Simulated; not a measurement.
# Tm2Pt4, r2SCAN: a self-consistent calculation at fixed positions

Program: an electronic-structure code (development build), plane waves with its own PAW datasets. The cell is a slab in vacuum. It was generated, and needn't be a real material.

## Input

Lengths are in Å, energies in eV and positions fractional. Keys for the starting density, mixing and convergence are left out.

```yaml
crystal:
  lattice:
    - [7.710058, 0.0, 0.0]
    - [-0.078853, -5.479451, 0.0]
    - [0.0, 0.0, 18.50795813]
  atoms:
    - { symbol: Tm, position: [0.116595, 0.137372, 0.46472094] }
    - { symbol: Tm, position: [0.373522, 0.629174, 0.4592619] }
    - { symbol: Pt, position: [0.758877, 0.37831, 0.46150103] }
    - { symbol: Pt, position: [0.997957, 0.621982, 0.5407381] }
    - { symbol: Pt, position: [0.506621, 0.123739, 0.53851208] }
    - { symbol: Pt, position: [0.737395, 0.873019, 0.46218033] }
kpoints:
  mp_grid: { grid: [3, 4, 1], shift: [0.5, 0.0, 0.0] }
magnetization:
  spin_polarized: false
scf:
  occupations: { method: fermi_dirac }
  lower_state_search: standard
hamiltonian:
  pseudopotentials: { kind: paw }
  xc: r2scan
efield:
  axis: 3
  dipole_correction: true
basis:
  ecutwfc: 500
```

## Result

- Free energy: -75986.7977 eV per cell, -12664.4663 eV per atom (its zero depends on the PAW datasets)
- Energy extrapolated to zero smearing: -75986.4024 eV per cell
- Valence electrons: 118
- k-points at the start of the run: 7
- Spin: not polarised

Electrons near each atom are the smooth valence density's integral over a sphere (radii in Å: Tm 1.40, Pt 1.40). The spheres may overlap, only waves up to 11 Å⁻¹ are summed, and the values aren't ionic charges.

| Atom | Electrons |
|---|---|
| Tm 1 | 20.75 |
| Tm 2 | 20.75 |
| Pt 3 | 16.83 |
| Pt 4 | 16.76 |
| Pt 5 | 16.76 |
| Pt 6 | 16.83 |

Long-wave Fourier components of the smooth valence density, as its integral over the cell times exp(-iG·r), in electrons:

| h k l | d, Å | Re | Im |
|---|---|---|---|
| 0 0 1 | 18.508 | -113 | -10.3 |
| 0 0 2 | 9.254 | 98.9 | 19.4 |
| 1 0 0 | 7.709 | 0.54 | 5.03 |
| 1 0 1 | 7.117 | 0.34 | -4.04 |
| 1 0 -1 | 7.117 | -1.50 | -5.23 |
| 0 0 3 | 6.169 | -78.4 | -26.2 |
| 1 0 2 | 5.923 | -0.77 | 2.55 |
| 1 0 -2 | 5.923 | 2.18 | 4.63 |
| 0 1 0 | 5.479 | -1.25 | -0.45 |
| 0 1 1 | 5.254 | 1.29 | 1.13 |
| 0 1 -1 | 5.254 | 0.80 | 0.01 |
| 1 0 3 | 4.817 | 0.55 | -1.01 |
| 1 0 -3 | 4.817 | -2.33 | -3.45 |
| 0 1 2 | 4.715 | -0.92 | -1.93 |

This state isn't known to be the ground state.
